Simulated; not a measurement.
# Br4Ag2, PBE: a self-consistent calculation at fixed positions

Program: an electronic-structure code (development build), plane waves with its own PAW datasets. The cell is a known structure type with other elements put in, at an estimated volume. It was generated, and needn't be a real material.

## Input

Lengths are in Å, energies in eV and positions fractional. Keys for the starting density, mixing and convergence are left out.

```yaml
crystal:
  lattice:
    - [0.0, 0.0, 5.682382]
    - [3.679732, -3.679732, 2.841191]
    - [3.679732, 3.679732, -2.841191]
  atoms:
    - { symbol: Br, position: [0.658, 0.5, 0.816] }
    - { symbol: Br, position: [0.158, 0.184, 0.5] }
    - { symbol: Br, position: [0.342, 0.5, 0.184] }
    - { symbol: Br, position: [0.842, 0.816, 0.5] }
    - { symbol: Ag, position: [0.25, 0.0, 0.0] }
    - { symbol: Ag, position: [0.75, 0.0, 0.0] }
kpoints:
  mp_grid: { grid: [4, 4, 4], shift: [0.0, 0.5, 0.5] }
magnetization:
  spin_polarized: false
scf:
  occupations: { method: gaussian, width: 0.2921 }
  lower_state_search: "off"
hamiltonian:
  pseudopotentials: { kind: paw }
  xc: pbe
basis:
  ecutwfc: 420
```

## Result

- Free energy: -26313.2604 eV per cell, -4385.5434 eV per atom (its zero depends on the PAW datasets)
- Energy extrapolated to zero smearing: -26313.0744 eV per cell
- Valence electrons: 66
- k-points at the start of the run: 11
- Spin: not polarised

Electrons near each atom are the smooth valence density's integral over a sphere (radii in Å: Br 1.40, Ag 1.40). The spheres may overlap, only waves up to 11 Å⁻¹ are summed, and the values aren't ionic charges.

| Atom | Electrons |
|---|---|
| Br 1 | 5.87 |
| Br 2 | 5.87 |
| Br 3 | 5.87 |
| Br 4 | 5.87 |
| Ag 5 | 17.80 |
| Ag 6 | 17.80 |

Long-wave Fourier components of the smooth valence density, as its integral over the cell times exp(-iG·r), in electrons:

| h k l | d, Å | Re | Im |
|---|---|---|---|
| 0 0 1 | 5.204 | 26.4 | 0.00 |
| 0 1 0 | 5.204 | 26.4 | 0.00 |
| 0 1 1 | 3.680 | 22.3 | 0.00 |
| 0 1 -1 | 3.680 | 22.3 | 0.00 |
| 1 0 1 | 2.848 | -7.74 | 0.00 |
| 1 0 -2 | 2.848 | 7.74 | 0.00 |
| 1 1 1 | 2.848 | 7.74 | 0.00 |
| 1 1 -2 | 2.848 | -7.74 | 0.00 |
| 1 2 0 | 2.848 | -7.74 | 0.00 |
| 1 2 -1 | 2.848 | 7.74 | 0.00 |
| 1 -1 0 | 2.848 | 7.74 | 0.00 |
| 1 -1 -1 | 2.848 | -7.74 | 0.00 |
| 2 1 -1 | 2.841 | -14.2 | 0.00 |
| 0 0 2 | 2.602 | 23.9 | 0.00 |

This state isn't known to be the ground state.
